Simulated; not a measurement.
# Si4Hf4, PBE: a self-consistent calculation at fixed positions

Program: an electronic-structure code (development build), plane waves with its own PAW datasets. The cell is a slab in vacuum. It was generated, and needn't be a real material.

## Input

Lengths are in Å, energies in eV and positions fractional. Keys for the starting density, mixing and convergence are left out.

```yaml
crystal:
  lattice:
    - [3.840692, 0.0, 0.0]
    - [-1.848696, 3.34868, 0.0]
    - [0.0, 0.0, 19.835093]
  atoms:
    - { symbol: Si, position: [0.423412, 0.617094, 0.03314] }
    - { symbol: Si, position: [0.058134, 0.904317, 0.202565] }
    - { symbol: Si, position: [0.767092, 0.288629, 0.33489] }
    - { symbol: Si, position: [0.389222, 0.608533, 0.494506] }
    - { symbol: Hf, position: [0.733441, 0.247565, 0.125062] }
    - { symbol: Hf, position: [0.375911, 0.562897, 0.259218] }
    - { symbol: Hf, position: [0.996971, 0.951878, 0.403815] }
    - { symbol: Hf, position: [0.754702, 0.365494, 0.567888] }
kpoints:
  mp_grid: { grid: [5, 5, 1], shift: [0.0, 0.5, 0.0] }
magnetization:
  spin_polarized: false
scf:
  occupations: { method: fermi_dirac }
  lower_state_search: "off"
hamiltonian:
  pseudopotentials: { kind: paw }
  xc: pbe
basis:
  ecutwfc: 420
```

## Result

- Free energy: -65427.0466 eV per cell, -8178.3808 eV per atom (its zero depends on the PAW datasets)
- Energy extrapolated to zero smearing: -65426.9387 eV per cell
- Valence electrons: 120
- k-points at the start of the run: 13
- Spin: not polarised

Electrons near each atom are the smooth valence density's integral over a sphere (radii in Å: Si 1.40, Hf 1.40). The spheres may overlap, only waves up to 11 Å⁻¹ are summed, and the values aren't ionic charges.

| Atom | Electrons |
|---|---|
| Si 1 | 2.85 |
| Si 2 | 3.89 |
| Si 3 | 3.83 |
| Si 4 | 3.55 |
| Hf 5 | 23.90 |
| Hf 6 | 24.28 |
| Hf 7 | 24.04 |
| Hf 8 | 23.80 |

Long-wave Fourier components of the smooth valence density, as its integral over the cell times exp(-iG·r), in electrons:

| h k l | d, Å | Re | Im |
|---|---|---|---|
| 0 0 1 | 19.835 | -28.8 | -55.8 |
| 0 0 2 | 9.918 | 2.57 | -17.4 |
| 0 0 3 | 6.612 | -13.7 | 6.00 |
| 0 0 4 | 4.959 | -16.0 | -13.5 |
| 0 0 5 | 3.967 | 10.8 | 9.44 |
| 1 0 0 | 3.362 | 3.25 | 23.6 |
| 0 1 0 | 3.349 | -12.7 | -18.4 |
| 1 0 1 | 3.315 | -22.7 | -0.76 |
| 1 0 -1 | 3.315 | -9.26 | -6.90 |
| 0 0 6 | 3.306 | -45.4 | 3.20 |
| 0 1 1 | 3.302 | 1.14 | -3.27 |
| 0 1 -1 | 3.302 | -4.07 | -5.80 |
| 1 -1 0 | 3.301 | -7.37 | -0.16 |
| 1 -1 1 | 3.256 | 2.73 | 2.64 |

This state isn't known to be the ground state.
